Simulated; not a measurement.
# As2O6Ca6B2, r2SCAN: a self-consistent calculation at fixed positions

Program: an electronic-structure code (development build), plane waves with its own PAW datasets. The cell is a known structure type with other elements put in, at an estimated volume, with no exact symmetry. It was generated, and needn't be a real material.

## Input

Lengths are in Å, energies in eV and positions fractional. Keys for the starting density, mixing and convergence are left out.

```yaml
crystal:
  lattice:
    - [5.05254596, -0.01534083, 0.01122588]
    - [-2.53955833, 4.39712372, 0.00417779]
    - [0.02762986, 0.02782633, 12.42131654]
  atoms:
    - { symbol: As, position: [0.001943, 0.992476, 0.000337] }
    - { symbol: As, position: [0.001876, 0.983621, 0.506324] }
    - { symbol: O, position: [0.531068, 0.042226, 0.24775] }
    - { symbol: O, position: [0.483973, 0.525074, 0.749005] }
    - { symbol: O, position: [0.947931, 0.471783, 0.250733] }
    - { symbol: O, position: [0.483146, 0.955307, 0.749827] }
    - { symbol: O, position: [0.53103, 0.478983, 0.248704] }
    - { symbol: O, position: [0.061739, 0.522364, 0.749861] }
    - { symbol: Ca, position: [0.338719, 0.682497, 0.098818] }
    - { symbol: Ca, position: [0.662878, 0.338614, 0.599578] }
    - { symbol: Ca, position: [0.340375, 0.683378, 0.398467] }
    - { symbol: Ca, position: [0.667127, 0.326403, 0.899736] }
    - { symbol: B, position: [0.339142, 0.66968, 0.750344] }
    - { symbol: B, position: [0.654903, 0.324248, 0.245396] }
    - { symbol: Ca, position: [0.020274, 0.997167, 0.251494] }
    - { symbol: Ca, position: [0.991497, 0.991538, 0.746157] }
kpoints:
  mp_grid: { grid: [4, 4, 2], shift: [0.5, 0.5, 0.5] }
magnetization:
  spin_polarized: false
scf:
  occupations: { method: cold, width: 0.0206 }
  lower_state_search: "off"
hamiltonian:
  pseudopotentials: { kind: paw }
  xc: r2scan
basis:
  ecutwfc: 500
```

## Result

- Free energy: -24406.4884 eV per cell, -1525.4055 eV per atom (its zero depends on the PAW datasets)
- Energy extrapolated to zero smearing: -24406.4884 eV per cell
- Valence electrons: 132
- k-points at the start of the run: 16
- Spin: not polarised

Electrons near each atom are the smooth valence density's integral over a sphere (radii in Å: As 1.40, O 0.95, Ca 1.40, B 1.15). The spheres may overlap, only waves up to 11 Å⁻¹ are summed, and the values aren't ionic charges.

| Atom | Electrons |
|---|---|
| As 1 | 14.11 |
| As 2 | 14.13 |
| O 3 | 6.06 |
| O 4 | 6.02 |
| O 5 | 6.00 |
| O 6 | 6.04 |
| O 7 | 6.06 |
| O 8 | 6.08 |
| Ca 9 | 8.37 |
| Ca 10 | 8.38 |
| Ca 11 | 8.36 |
| Ca 12 | 8.36 |
| B 13 | 7.35 |
| B 14 | 7.28 |
| Ca 15 | 8.46 |
| Ca 16 | 8.47 |

Long-wave Fourier components of the smooth valence density, as its integral over the cell times exp(-iG·r), in electrons:

| h k l | d, Å | Re | Im |
|---|---|---|---|
| 0 0 1 | 12.421 | -0.08 | 0.54 |
| 0 0 2 | 6.211 | -18.3 | -1.72 |
| 1 -1 0 | 4.391 | 11.4 | -3.02 |
| 0 1 0 | 4.389 | 13.6 | 3.03 |
| 1 0 0 | 4.367 | 11.1 | 0.01 |
| 0 1 1 | 4.144 | 5.38 | -1.22 |
| 1 -1 1 | 4.142 | 2.71 | 2.27 |
| 0 0 3 | 4.140 | 0.73 | 1.38 |
| 1 -1 -1 | 4.137 | -4.27 | -0.32 |
| 0 1 -1 | 4.133 | -4.94 | -0.58 |
| 1 0 1 | 4.128 | -5.69 | 0.48 |
| 1 0 -1 | 4.112 | 5.25 | -0.45 |
| 0 1 2 | 3.592 | 18.2 | 0.66 |
| 1 -1 2 | 3.588 | 16.9 | -3.59 |

This state isn't known to be the ground state.
